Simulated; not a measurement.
# Y4Cu4Co2, PBE: a self-consistent calculation at fixed positions

Program: an electronic-structure code (development build), plane waves with its own PAW datasets. The cell is a known structure type with other elements put in, then strained and with its atoms displaced. It was generated, and needn't be a real material.

## Input

Lengths are in Å, energies in eV and positions fractional. Keys for the starting density, mixing and convergence are left out.

```yaml
crystal:
  lattice:
    - [7.508669, 0.085824, 0.044553]
    - [0.085824, 7.679768, -0.051307]
    - [0.021854, -0.025167, 3.764942]
  atoms:
    - { symbol: "Y", position: [0.190327, 0.68825, 0.497602] }
    - { symbol: "Y", position: [0.351612, 0.17107, 0.474539] }
    - { symbol: "Y", position: [0.818157, 0.352531, 0.494023] }
    - { symbol: "Y", position: [0.671023, 0.837895, 0.51106] }
    - { symbol: Cu, position: [0.371847, 0.888686, 0.05175] }
    - { symbol: Cu, position: [0.129432, 0.375217, 0.022356] }
    - { symbol: Cu, position: [0.613013, 0.143172, 0.014863] }
    - { symbol: Cu, position: [0.874647, 0.611275, 0.034128] }
    - { symbol: Co, position: [0.997189, 0.983132, 0.972951] }
    - { symbol: Co, position: [0.488426, 0.507833, 0.000683] }
kpoints:
  mp_grid: { grid: [3, 3, 5], shift: [0.0, 0.0, 0.5] }
magnetization:
  spin_polarized: false
scf:
  occupations: { method: fermi_dirac }
  lower_state_search: "off"
hamiltonian:
  pseudopotentials: { kind: paw }
  xc: pbe
basis:
  ecutwfc: 420
```

## Result

- Free energy: -52146.3971 eV per cell, -5214.6397 eV per atom (its zero depends on the PAW datasets)
- Energy extrapolated to zero smearing: -52146.1671 eV per cell
- Valence electrons: 154
- k-points at the start of the run: 23
- Spin: not polarised

Electrons near each atom are the smooth valence density's integral over a sphere (radii in Å: Y 1.40, Cu 1.40, Co 1.39). The spheres may overlap, only waves up to 11 Å⁻¹ are summed, and the values aren't ionic charges.

| Atom | Electrons |
|---|---|
| Y 1 | 8.82 |
| Y 2 | 8.90 |
| Y 3 | 8.83 |
| Y 4 | 8.76 |
| Cu 5 | 18.58 |
| Cu 6 | 18.41 |
| Cu 7 | 18.55 |
| Cu 8 | 18.50 |
| Co 9 | 16.06 |
| Co 10 | 16.11 |

Long-wave Fourier components of the smooth valence density, as its integral over the cell times exp(-iG·r), in electrons:

| h k l | d, Å | Re | Im |
|---|---|---|---|
| 0 1 0 | 7.678 | -1.43 | -0.21 |
| 1 0 0 | 7.507 | -3.82 | -1.95 |
| 1 1 0 | 5.430 | -11.0 | 1.36 |
| 1 -1 0 | 5.308 | -13.4 | -6.57 |
| 0 2 0 | 3.839 | 16.4 | 4.12 |
| 0 0 1 | 3.764 | 63.9 | -10.9 |
| 2 0 0 | 3.753 | 14.0 | 4.00 |
| 1 2 0 | 3.450 | 28.1 | 5.94 |
| 2 1 0 | 3.403 | -22.8 | -2.89 |
| 0 1 -1 | 3.398 | -3.10 | -3.90 |
| 1 -2 0 | 3.387 | -21.1 | -6.50 |
| 1 0 1 | 3.381 | -2.01 | 1.23 |
| 0 1 1 | 3.362 | -0.87 | -0.66 |
| 1 0 -1 | 3.349 | 3.76 | -5.29 |

This state isn't known to be the ground state.
